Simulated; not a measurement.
# Ru4La2, a composed functional: a self-consistent calculation at fixed positions

Program: an electronic-structure code (development build), plane waves with its own PAW datasets. The cell matches entry 1523459 of the Crystallography Open Database, at 1.036 times its volume per atom.

## Input

Lengths are in Å, energies in eV and positions fractional. Keys for the starting density, mixing and convergence are left out.

```yaml
crystal:
  lattice:
    - [0.0, 3.900822, 3.900822]
    - [3.900822, 0.0, 3.900822]
    - [3.900822, 3.900822, 0.0]
  atoms:
    - { symbol: Ru, position: [0.625, 0.625, 0.625] }
    - { symbol: Ru, position: [0.125, 0.625, 0.625] }
    - { symbol: Ru, position: [0.625, 0.625, 0.125] }
    - { symbol: Ru, position: [0.625, 0.125, 0.625] }
    - { symbol: La, position: [0.0, 0.0, 0.0] }
    - { symbol: La, position: [0.25, 0.25, 0.25] }
kpoints:
  mp_grid: { grid: [4, 4, 4], shift: [0.0, 0.0, 0.0] }
magnetization:
  spin_polarized: false
scf:
  occupations: { method: fermi_dirac }
  lower_state_search: "off"
hamiltonian:
  pseudopotentials: { kind: paw }
  xc: { exchange: slater, correlation: lda }
basis:
  ecutwfc: 420
```

## Result

- Free energy: -35185.3537 eV per cell, -5864.2256 eV per atom (its zero depends on the PAW datasets)
- Energy extrapolated to zero smearing: -35185.1871 eV per cell
- Valence electrons: 86
- k-points at the start of the run: 8
- Spin: not polarised

Electrons near each atom are the smooth valence density's integral over a sphere (radii in Å: Ru 1.40, La 1.40). The spheres may overlap, only waves up to 11 Å⁻¹ are summed, and the values aren't ionic charges.

| Atom | Electrons |
|---|---|
| Ru 1 | 15.09 |
| Ru 2 | 15.09 |
| Ru 3 | 15.09 |
| Ru 4 | 15.09 |
| La 5 | 8.35 |
| La 6 | 8.35 |

Long-wave Fourier components of the smooth valence density, as its integral over the cell times exp(-iG·r), in electrons:

| h k l | d, Å | Re | Im |
|---|---|---|---|
| 0 0 1 | 4.504 | -11.1 | 11.1 |
| 0 1 0 | 4.504 | -11.1 | 11.1 |
| 1 0 0 | 4.504 | -11.1 | 11.1 |
| 1 1 1 | 4.504 | -11.1 | -11.1 |
| 0 1 -1 | 2.758 | 6.71 | 0.00 |
| 1 0 -1 | 2.758 | 6.71 | 0.00 |
| 1 1 2 | 2.758 | 6.71 | 0.00 |
| 1 -1 0 | 2.758 | 6.71 | 0.00 |
| 1 2 1 | 2.758 | 6.71 | 0.00 |
| 2 1 1 | 2.758 | 6.71 | 0.00 |
| 0 1 2 | 2.352 | 12.8 | 12.8 |
| 0 2 1 | 2.352 | 12.8 | 12.8 |
| 1 0 2 | 2.352 | 12.8 | 12.8 |
| 1 1 -1 | 2.352 | 12.8 | -12.8 |

This state isn't known to be the ground state.
